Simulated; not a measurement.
# BaZn2Li2Si2, r2SCAN: a self-consistent calculation at fixed positions

Program: an electronic-structure code (development build), plane waves with its own PAW datasets. The cell is a known structure type with other elements put in, then strained and with its atoms displaced. It was generated, and needn't be a real material.

## Input

Lengths are in Å, energies in eV and positions fractional. Keys for the starting density, mixing and convergence are left out.

```yaml
crystal:
  lattice:
    - [2.274311, 3.950782, 0.046125]
    - [-2.278744, 3.953342, 0.05781]
    - [-2.299432, 1.432457, 8.227351]
  atoms:
    - { symbol: Ba, position: [0.946505, 0.033664, 0.9766] }
    - { symbol: Zn, position: [0.928685, 0.221041, 0.552176] }
    - { symbol: Zn, position: [0.144727, 0.745842, 0.385938] }
    - { symbol: Li, position: [0.360862, 0.180794, 0.269524] }
    - { symbol: Li, position: [0.641474, 0.777464, 0.697777] }
    - { symbol: Si, position: [0.810577, 0.442696, 0.26794] }
    - { symbol: Si, position: [0.244838, 0.558513, 0.75034] }
kpoints:
  mp_grid: { grid: [5, 5, 3], shift: [0.0, 0.5, 0.5] }
magnetization:
  spin_polarized: false
scf:
  occupations: { method: fermi_dirac, width: 0.0179 }
  lower_state_search: "off"
hamiltonian:
  pseudopotentials: { kind: paw }
  xc: r2scan
basis:
  ecutwfc: 500
```

## Result

- Free energy: -14304.7123 eV per cell, -2043.5303 eV per atom (its zero depends on the PAW datasets)
- Energy extrapolated to zero smearing: -14304.7115 eV per cell
- Valence electrons: 48
- k-points at the start of the run: 38
- Spin: not polarised

Electrons near each atom are the smooth valence density's integral over a sphere (radii in Å: Ba 1.40, Zn 1.40, Li 1.40, Si 1.40). The spheres may overlap, only waves up to 11 Å⁻¹ are summed, and the values aren't ionic charges.

| Atom | Electrons |
|---|---|
| Ba 1 | 7.43 |
| Zn 2 | 11.20 |
| Zn 3 | 11.07 |
| Li 4 | 2.93 |
| Li 5 | 2.83 |
| Si 6 | 3.30 |
| Si 7 | 3.19 |

Long-wave Fourier components of the smooth valence density, as its integral over the cell times exp(-iG·r), in electrons:

| h k l | d, Å | Re | Im |
|---|---|---|---|
| 0 0 1 | 8.202 | -12.5 | -2.58 |
| 0 0 2 | 4.101 | 5.93 | 4.93 |
| 0 1 1 | 3.908 | 7.56 | 1.19 |
| 1 0 0 | 3.899 | 17.5 | -1.87 |
| 1 1 0 | 3.885 | 14.8 | -1.67 |
| 1 1 1 | 3.792 | -1.00 | 2.45 |
| 1 0 -1 | 3.745 | -1.31 | 3.79 |
| 0 1 0 | 3.739 | 3.83 | -0.66 |
| 0 1 2 | 3.349 | -5.43 | -6.83 |
| 1 0 1 | 3.333 | -13.6 | 1.57 |
| 1 1 -1 | 3.284 | -9.94 | 4.90 |
| 1 1 2 | 3.122 | 0.87 | 1.12 |
| 1 0 -2 | 3.064 | 1.97 | 1.54 |
| 0 1 -1 | 3.052 | -2.17 | -0.19 |

This state isn't known to be the ground state.
